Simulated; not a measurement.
# Ir2P4F12, PBE +U: a self-consistent calculation at fixed positions

Program: an electronic-structure code (development build), plane waves with its own PAW datasets. The cell is a known structure type with other elements put in, then strained and with its atoms displaced. It was generated, and needn't be a real material.

## Input

Lengths are in Å, energies in eV and positions fractional. Keys for the starting density, mixing and convergence are left out.

```yaml
crystal:
  lattice:
    - [5.458452, -0.00327, 0.018609]
    - [-2.717127, 4.693277, 4.368218]
    - [2.746989, -4.741457, 4.438831]
  atoms:
    - { symbol: Ir, position: [0.998895, 0.213947, 0.213848], spin: 1.0 }
    - { symbol: Ir, position: [0.99534, 0.763165, 0.724502], spin: 1.0 }
    - { symbol: P, position: [0.605702, 0.742214, 0.455106] }
    - { symbol: P, position: [0.647279, 0.252593, 0.927292] }
    - { symbol: P, position: [0.290996, 0.750574, 0.054565] }
    - { symbol: P, position: [0.359892, 0.229734, 0.579617] }
    - { symbol: F, position: [0.170995, 0.781565, 0.497482] }
    - { symbol: F, position: [0.1369, 0.289594, 0.986302] }
    - { symbol: F, position: [0.695914, 0.081243, 0.210071] }
    - { symbol: F, position: [0.724109, 0.549926, 0.709834] }
    - { symbol: F, position: [0.19117, 0.07759, 0.197394] }
    - { symbol: F, position: [0.125581, 0.562707, 0.715266] }
    - { symbol: F, position: [0.310508, 0.420766, 0.281233] }
    - { symbol: F, position: [0.302925, 0.931163, 0.771922] }
    - { symbol: F, position: [0.891825, 0.707615, 0.992708] }
    - { symbol: F, position: [0.830635, 0.204457, 0.521054] }
    - { symbol: F, position: [0.819752, 0.430788, 0.303464] }
    - { symbol: F, position: [0.84539, 0.920864, 0.790425] }
kpoints:
  mp_grid: { grid: [4, 3, 3], shift: [0.0, 0.0, 0.0] }
magnetization:
  spin_polarized: true
scf:
  occupations: { method: gaussian, width: 0.07 }
hamiltonian:
  pseudopotentials: { kind: paw }
  xc: pbe
  hubbard:
    sites: [{ species: Ir, l: d, u_eff: 3.16 }]
    projectors: all-electron-ortho-atomic
basis:
  ecutwfc: 420
```

## Result

- Free energy: -36542.6371 eV per cell, -2030.1465 eV per atom (its zero depends on the PAW datasets)
- Energy extrapolated to zero smearing: -36542.6278 eV per cell
- Valence electrons: 138
- k-points at the start of the run: 19
- Spin: collinear
- Total spin moment of the cell: about -0.1 μB

Electrons near each atom are the smooth valence density's integral over a sphere (radii in Å: Ir 1.40, P 1.39, F 0.96). The spheres may overlap, only waves up to 11 Å⁻¹ are summed, and the values aren't ionic charges. The spin moments are the program's own, from other spheres that don't overlap.

| Atom | Electrons | Spin moment, μB |
|---|---|---|
| Ir 1 | 19.95 | -0.30 |
| Ir 2 | 21.66 | 0.41 |
| P 3 | 3.78 | -1.03 |
| P 4 | 3.72 | -0.90 |
| P 5 | 3.73 | 0.74 |
| P 6 | 3.69 | 0.93 |
| F 7 | 7.30 | 0.12 |
| F 8 | 7.11 | -0.07 |
| F 9 | 7.17 | -0.11 |
| F 10 | 6.99 | 0.06 |
| F 11 | 7.02 | -0.06 |
| F 12 | 6.86 | 0.04 |
| F 13 | 6.74 | -0.07 |
| F 14 | 6.88 | 0.04 |
| F 15 | 6.81 | 0.03 |
| F 16 | 6.69 | -0.05 |
| F 17 | 6.70 | -0.03 |
| F 18 | 7.31 | 0.15 |

Long-wave Fourier components of the smooth valence density, as its integral over the cell times exp(-iG·r), in electrons:

| h k l | d, Å | Re | Im |
|---|---|---|---|
| 0 0 1 | 6.472 | 0.69 | 3.36 |
| 0 1 0 | 6.402 | 3.52 | -1.38 |
| 1 -1 1 | 4.726 | 41.6 | 0.73 |
| 1 0 0 | 4.722 | 39.5 | -0.35 |
| 0 1 -1 | 4.715 | 45.5 | -3.62 |
| 1 0 1 | 4.654 | 2.90 | 2.12 |
| 1 -1 0 | 4.625 | -1.78 | -6.13 |
| 0 1 1 | 4.403 | -34.6 | -6.84 |
| 1 -1 2 | 3.324 | -4.86 | 4.31 |
| 1 0 -1 | 3.310 | 5.86 | -6.37 |
| 1 1 0 | 3.301 | 2.63 | 1.08 |
| 1 -2 1 | 3.294 | 2.60 | 1.53 |
| 1 0 2 | 3.240 | -16.4 | -8.85 |
| 0 0 2 | 3.236 | -31.1 | -9.18 |

This state isn't known to be the ground state.
